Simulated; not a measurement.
# Cl6Dy2, r2SCAN: a self-consistent calculation at fixed positions

Program: an electronic-structure code (development build), plane waves with its own PAW datasets. The cell matches entry 1534986 of the Crystallography Open Database, at 1.030 times its volume per atom.

## Input

Lengths are in Å, energies in eV and positions fractional. Keys for the starting density, mixing and convergence are left out.

```yaml
crystal:
  lattice:
    - [1.92713595, 5.96674824, 0.0]
    - [1.92713595, -5.96674824, 0.0]
    - [0.0, 0.0, -8.59231947]
  atoms:
    - { symbol: Cl, position: [0.5864, 0.4136, 0.75] }
    - { symbol: Cl, position: [0.4136, 0.5864, 0.25] }
    - { symbol: Cl, position: [0.1479, 0.8521, 0.4335] }
    - { symbol: Cl, position: [0.8521, 0.1479, 0.9335] }
    - { symbol: Cl, position: [0.8521, 0.1479, 0.5665] }
    - { symbol: Cl, position: [0.1479, 0.8521, 0.0665] }
    - { symbol: Dy, position: [0.2432, 0.7568, 0.75] }
    - { symbol: Dy, position: [0.7568, 0.2432, 0.25] }
kpoints:
  mp_grid: { grid: [5, 5, 2], shift: [0.0, 0.0, 0.0] }
magnetization:
  spin_polarized: false
scf:
  occupations: { method: fermi_dirac }
  lower_state_search: standard
hamiltonian:
  pseudopotentials: { kind: paw }
  xc: r2scan
basis:
  ecutwfc: 500
```

## Result

- Free energy: -27747.6629 eV per cell, -3468.4579 eV per atom (its zero depends on the PAW datasets)
- Energy extrapolated to zero smearing: -27747.3977 eV per cell
- Valence electrons: 82
- k-points at the start of the run: 26 (the crystal's symmetry wasn't imposed)
- Spin: not polarised

Electrons near each atom are the smooth valence density's integral over a sphere (radii in Å: Cl 1.28, Dy 1.40). The spheres may overlap, only waves up to 11 Å⁻¹ are summed, and the values aren't ionic charges.

| Atom | Electrons |
|---|---|
| Cl 1 | 6.24 |
| Cl 2 | 6.24 |
| Cl 3 | 6.24 |
| Cl 4 | 6.25 |
| Cl 5 | 6.24 |
| Cl 6 | 6.25 |
| Dy 7 | 17.62 |
| Dy 8 | 17.62 |

Long-wave Fourier components of the smooth valence density, as its integral over the cell times exp(-iG·r), in electrons:

| h k l | d, Å | Re | Im |
|---|---|---|---|
| 1 -1 0 | 5.967 | -35.2 | 0.00 |
| 1 -1 1 | 4.901 | 3.98 | 0.00 |
| 1 -1 -1 | 4.901 | -3.97 | 0.00 |
| 0 0 2 | 4.296 | -27.0 | 0.00 |
| 0 1 0 | 3.668 | 4.22 | 0.00 |
| 1 0 0 | 3.668 | 4.22 | 0.00 |
| 1 -1 2 | 3.486 | 20.3 | 0.00 |
| 1 -1 -2 | 3.486 | 20.3 | 0.00 |
| 0 1 1 | 3.373 | -17.2 | 0.00 |
| 0 1 -1 | 3.373 | 17.2 | 0.00 |
| 1 0 1 | 3.373 | 17.2 | 0.00 |
| 1 0 -1 | 3.373 | -17.2 | 0.00 |
| 2 -2 0 | 2.983 | 9.14 | 0.00 |
| 0 0 3 | 2.864 | 0.03 | 0.00 |

This state isn't known to be the ground state.
